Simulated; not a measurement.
# Bi8S8Br8, r2SCAN: a self-consistent calculation at fixed positions

Program: an electronic-structure code (development build), plane waves with its own PAW datasets. The cell is a crystal's, with a point defect. It was generated, and needn't be a real material.

## Input

Lengths are in Å, energies in eV and positions fractional. Keys for the starting density, mixing and convergence are left out.

```yaml
crystal:
  lattice:
    - [7.980108, 0.03265, 0.012635]
    - [0.03949, 9.629396, -0.015465]
    - [0.012635, -0.012787, 7.996214]
  atoms:
    - { symbol: Bi, position: [0.147751, 0.101368, 0.108063] }
    - { symbol: Bi, position: [0.132153, 0.145659, 0.618924] }
    - { symbol: Bi, position: [0.820288, 0.868872, 0.38075] }
    - { symbol: Bi, position: [0.871208, 0.853374, 0.87186] }
    - { symbol: Bi, position: [0.658557, 0.359703, 0.119272] }
    - { symbol: Bi, position: [0.633352, 0.372284, 0.612643] }
    - { symbol: Bi, position: [0.357248, 0.642338, 0.393801] }
    - { symbol: Bi, position: [0.338204, 0.62599, 0.889968] }
    - { symbol: S, position: [0.778757, 0.080604, 0.158257] }
    - { symbol: S, position: [0.80199, 0.041085, 0.619632] }
    - { symbol: S, position: [0.214177, 0.963554, 0.36794] }
    - { symbol: S, position: [0.197019, 0.938665, 0.858439] }
    - { symbol: Br, position: [0.304742, 0.420181, 0.131755] }
    - { symbol: S, position: [0.287888, 0.477555, 0.685214] }
    - { symbol: S, position: [0.716369, 0.57105, 0.378208] }
    - { symbol: S, position: [0.720986, 0.533231, 0.856191] }
    - { symbol: Br, position: [0.481862, 0.84147, 0.09611] }
    - { symbol: Br, position: [0.456423, 0.826757, 0.632745] }
    - { symbol: Br, position: [0.503874, 0.18892, 0.330126] }
    - { symbol: Br, position: [0.496738, 0.196209, 0.842978] }
    - { symbol: Br, position: [0.964778, 0.66931, 0.116324] }
    - { symbol: S, position: [0.98339, 0.698756, 0.614327] }
    - { symbol: Br, position: [0.010437, 0.310231, 0.385602] }
    - { symbol: Br, position: [0.035208, 0.32107, 0.858451] }
kpoints:
  mp_grid: { grid: [3, 2, 3], shift: [0.0, 0.5, 0.5] }
magnetization:
  spin_polarized: false
scf:
  occupations: { method: fermi_dirac }
  lower_state_search: "off"
hamiltonian:
  pseudopotentials: { kind: paw }
  xc: r2scan
total_charge: 1
basis:
  ecutwfc: 500
```

## Result

- Free energy: -128891.0777 eV per cell, -5370.4616 eV per atom (its zero depends on the PAW datasets)
- Energy extrapolated to zero smearing: -128890.9692 eV per cell
- Valence electrons: 223
- k-points at the start of the run: 9
- Spin: not polarised

Electrons near each atom are the smooth valence density's integral over a sphere (radii in Å: Bi 1.40, S 1.32, Br 1.40). The spheres may overlap, only waves up to 11 Å⁻¹ are summed, and the values aren't ionic charges.

| Atom | Electrons |
|---|---|
| Bi 1 | 12.68 |
| Bi 2 | 12.66 |
| Bi 3 | 12.60 |
| Bi 4 | 12.60 |
| Bi 5 | 12.59 |
| Bi 6 | 12.61 |
| Bi 7 | 12.50 |
| Bi 8 | 12.82 |
| S 9 | 5.18 |
| S 10 | 5.29 |
| S 11 | 5.27 |
| S 12 | 5.30 |
| Br 13 | 6.13 |
| S 14 | 5.49 |
| S 15 | 5.15 |
| S 16 | 5.23 |
| Br 17 | 6.07 |
| Br 18 | 6.10 |
| Br 19 | 6.15 |
| Br 20 | 6.12 |
| Br 21 | 6.11 |
| S 22 | 5.13 |
| Br 23 | 6.14 |
| Br 24 | 6.16 |

Long-wave Fourier components of the smooth valence density, as its integral over the cell times exp(-iG·r), in electrons:

| h k l | d, Å | Re | Im |
|---|---|---|---|
| 0 1 0 | 9.629 | 0.84 | -0.89 |
| 0 0 1 | 7.996 | 0.97 | 2.28 |
| 1 0 0 | 7.980 | -0.20 | -2.01 |
| 1 1 0 | 6.169 | 30.6 | -0.33 |
| 0 1 -1 | 6.161 | 0.81 | 3.55 |
| 0 1 1 | 6.142 | -3.42 | -5.04 |
| 1 -1 0 | 6.120 | 30.3 | -2.09 |
| 1 0 1 | 5.657 | 7.10 | -1.03 |
| 1 0 -1 | 5.639 | -4.71 | -8.81 |
| 1 1 1 | 4.885 | -1.38 | 5.23 |
| 1 1 -1 | 4.883 | 1.53 | 0.68 |
| 1 -1 1 | 4.870 | -3.29 | -3.73 |
| 1 -1 -1 | 4.849 | -1.10 | -9.43 |
| 0 2 0 | 4.815 | -6.91 | 2.16 |

This state isn't known to be the ground state.
